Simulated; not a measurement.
# Fe2AsSbMn2, r2SCAN: a self-consistent calculation at fixed positions

Program: an electronic-structure code (development build), plane waves with its own PAW datasets. The cell is a crystal's, with a point defect. It was generated, and needn't be a real material.

## Input

Lengths are in Å, energies in eV and positions fractional. Keys for the starting density, mixing and convergence are left out.

```yaml
crystal:
  lattice:
    - [3.826707, 0.045409, -0.063509]
    - [0.045409, 3.704641, -0.003033]
    - [-0.101717, -0.004857, 6.157051]
  atoms:
    - { symbol: Fe, position: [0.957187, 0.999262, 0.999639] }
    - { symbol: Fe, position: [0.537014, 0.418382, 0.973824] }
    - { symbol: As, position: [0.933397, 0.482231, 0.752155] }
    - { symbol: Sb, position: [0.461542, 0.985566, 0.235955] }
    - { symbol: Mn, position: [0.062664, 0.48508, 0.329192] }
    - { symbol: Mn, position: [0.58137, 0.938723, 0.700829] }
kpoints:
  mp_grid: { grid: [5, 5, 3], shift: [0.5, 0.0, 0.5] }
magnetization:
  spin_polarized: false
scf:
  occupations: { method: cold, width: 0.0426 }
  lower_state_search: "off"
hamiltonian:
  pseudopotentials: { kind: paw }
  xc: r2scan
basis:
  ecutwfc: 500
```

## Result

- Free energy: -28136.9755 eV per cell, -4689.4959 eV per atom (its zero depends on the PAW datasets)
- Energy extrapolated to zero smearing: -28136.9752 eV per cell
- Valence electrons: 92
- k-points at the start of the run: 38
- Spin: not polarised

Electrons near each atom are the smooth valence density's integral over a sphere (radii in Å: Fe 1.40, As 1.40, Sb 1.40, Mn 1.40). The spheres may overlap, only waves up to 11 Å⁻¹ are summed, and the values aren't ionic charges.

| Atom | Electrons |
|---|---|
| Fe 1 | 16.50 |
| Fe 2 | 16.62 |
| As 3 | 14.88 |
| Sb 4 | 13.67 |
| Mn 5 | 14.50 |
| Mn 6 | 14.82 |

Long-wave Fourier components of the smooth valence density, as its integral over the cell times exp(-iG·r), in electrons:

| h k l | d, Å | Re | Im |
|---|---|---|---|
| 0 0 1 | 6.154 | 19.8 | 3.97 |
| 1 0 0 | 3.824 | 0.77 | 9.86 |
| 0 1 0 | 3.704 | -0.12 | -3.25 |
| 1 0 -1 | 3.297 | 13.5 | 7.28 |
| 1 0 1 | 3.201 | -18.3 | 5.11 |
| 0 1 -1 | 3.175 | 6.28 | -4.13 |
| 0 1 1 | 3.172 | 2.63 | -8.70 |
| 0 0 2 | 3.077 | -10.9 | 5.28 |
| 1 1 0 | 2.693 | -13.9 | 2.71 |
| 1 -1 0 | 2.629 | -12.8 | 3.57 |
| 1 1 -1 | 2.489 | 22.8 | 3.47 |
| 1 1 1 | 2.446 | 28.0 | 3.64 |
| 1 -1 -1 | 2.437 | 21.9 | -10.3 |
| 1 0 -2 | 2.437 | -2.87 | -8.33 |

This state isn't known to be the ground state.
